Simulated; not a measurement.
# N4As12Pb2Ca6H4, PBEsol: a self-consistent calculation at fixed positions

Program: an electronic-structure code (development build), plane waves with its own PAW datasets. The cell is a stack of two films. It was generated, and needn't be a real material.

## Input

Lengths are in Å, energies in eV and positions fractional. Keys for the starting density, mixing and convergence are left out.

```yaml
crystal:
  lattice:
    - [7.408128, -0.016201, 0.005372]
    - [-2.153397, 7.141326, 0.009871]
    - [0.008707, 0.019358, 11.840401]
  atoms:
    - { symbol: "N", position: [0.317787, 0.827459, 0.208717] }
    - { symbol: "N", position: [0.813756, 0.29802, 0.20772] }
    - { symbol: "N", position: [0.072237, 0.050148, 0.459224] }
    - { symbol: "N", position: [0.57647, 0.562879, 0.444224] }
    - { symbol: As, position: [0.396152, 0.537201, 0.140887] }
    - { symbol: As, position: [0.536134, 0.384922, 0.271894] }
    - { symbol: As, position: [0.276709, 0.099794, 0.284346] }
    - { symbol: As, position: [0.094483, 0.25067, 0.137373] }
    - { symbol: As, position: [0.344274, 0.989784, 0.035946] }
    - { symbol: As, position: [0.642772, 0.288613, 0.023357] }
    - { symbol: As, position: [0.29181, 0.64291, 0.377676] }
    - { symbol: As, position: [0.989667, 0.335426, 0.379149] }
    - { symbol: As, position: [0.97265, 0.668278, 0.211205] }
    - { symbol: As, position: [0.822441, 0.817355, 0.353421] }
    - { symbol: As, position: [0.676643, 0.961733, 0.214955] }
    - { symbol: As, position: [0.820521, 0.829283, 0.062553] }
    - { symbol: Pb, position: [0.262539, 0.783943, 0.593989] }
    - { symbol: Pb, position: [0.866946, 0.188086, 0.821554] }
    - { symbol: Ca, position: [0.671549, 0.388777, 0.593123] }
    - { symbol: Ca, position: [0.472133, 0.598976, 0.816123] }
    - { symbol: Ca, position: [0.159824, 0.313573, 0.593973] }
    - { symbol: Ca, position: [0.978949, 0.686728, 0.823805] }
    - { symbol: Ca, position: [0.368281, 0.080017, 0.809665] }
    - { symbol: Ca, position: [0.742668, 0.895109, 0.598609] }
    - { symbol: H, position: [0.691077, 0.625723, 0.702343] }
    - { symbol: H, position: [0.419737, 0.329287, 0.936571] }
    - { symbol: H, position: [0.422902, 0.341546, 0.707874] }
    - { symbol: H, position: [0.704222, 0.623736, 0.941993] }
kpoints:
  mp_grid: { grid: [3, 3, 2], shift: [0.0, 0.0, 0.5] }
magnetization:
  spin_polarized: false
scf:
  occupations: { method: fermi_dirac }
  lower_state_search: "off"
hamiltonian:
  pseudopotentials: { kind: paw }
  xc: pbesol
basis:
  ecutwfc: 420
```

## Result

- Free energy: -93594.2646 eV per cell, -3342.6523 eV per atom (its zero depends on the PAW datasets)
- Energy extrapolated to zero smearing: -93594.0541 eV per cell
- Valence electrons: 292
- k-points at the start of the run: 9
- Spin: not polarised

Electrons near each atom are the smooth valence density's integral over a sphere (radii in Å: N 1.02, As 1.40, Pb 1.40, Ca 1.40, H 0.66). The spheres may overlap, only waves up to 11 Å⁻¹ are summed, and the values aren't ionic charges.

| Atom | Electrons |
|---|---|
| N 1 | 4.40 |
| N 2 | 4.41 |
| N 3 | 4.37 |
| N 4 | 4.43 |
| As 5 | 13.92 |
| As 6 | 13.99 |
| As 7 | 13.81 |
| As 8 | 13.75 |
| As 9 | 13.81 |
| As 10 | 13.67 |
| As 11 | 13.73 |
| As 12 | 13.74 |
| As 13 | 13.84 |
| As 14 | 13.95 |
| As 15 | 13.95 |
| As 16 | 13.86 |
| Pb 17 | 12.05 |
| Pb 18 | 12.00 |
| Ca 19 | 8.45 |
| Ca 20 | 8.45 |
| Ca 21 | 8.45 |
| Ca 22 | 8.35 |
| Ca 23 | 8.48 |
| Ca 24 | 8.38 |
| H 25 | 0.67 |
| H 26 | 0.58 |
| H 27 | 0.67 |
| H 28 | 0.59 |

Long-wave Fourier components of the smooth valence density, as its integral over the cell times exp(-iG·r), in electrons:

| h k l | d, Å | Re | Im |
|---|---|---|---|
| 0 0 1 | 11.840 | 9.66 | -70.1 |
| 0 1 0 | 7.137 | 0.98 | -0.48 |
| 1 0 0 | 7.088 | -2.66 | 0.01 |
| 0 1 1 | 6.121 | 18.2 | -8.35 |
| 0 1 -1 | 6.103 | 13.4 | -16.5 |
| 1 0 1 | 6.088 | -18.6 | 9.55 |
| 1 0 -1 | 6.075 | -11.2 | 14.8 |
| 1 -1 0 | 5.972 | 13.2 | 1.74 |
| 0 0 2 | 5.920 | -32.4 | -14.1 |
| 1 -1 -1 | 5.333 | -6.46 | -2.76 |
| 1 -1 1 | 5.330 | 1.16 | -36.1 |
| 0 1 2 | 4.564 | 6.38 | -6.13 |
| 0 1 -2 | 4.549 | 4.45 | 6.71 |
| 1 0 2 | 4.549 | -4.88 | 11.7 |

This state isn't known to be the ground state.
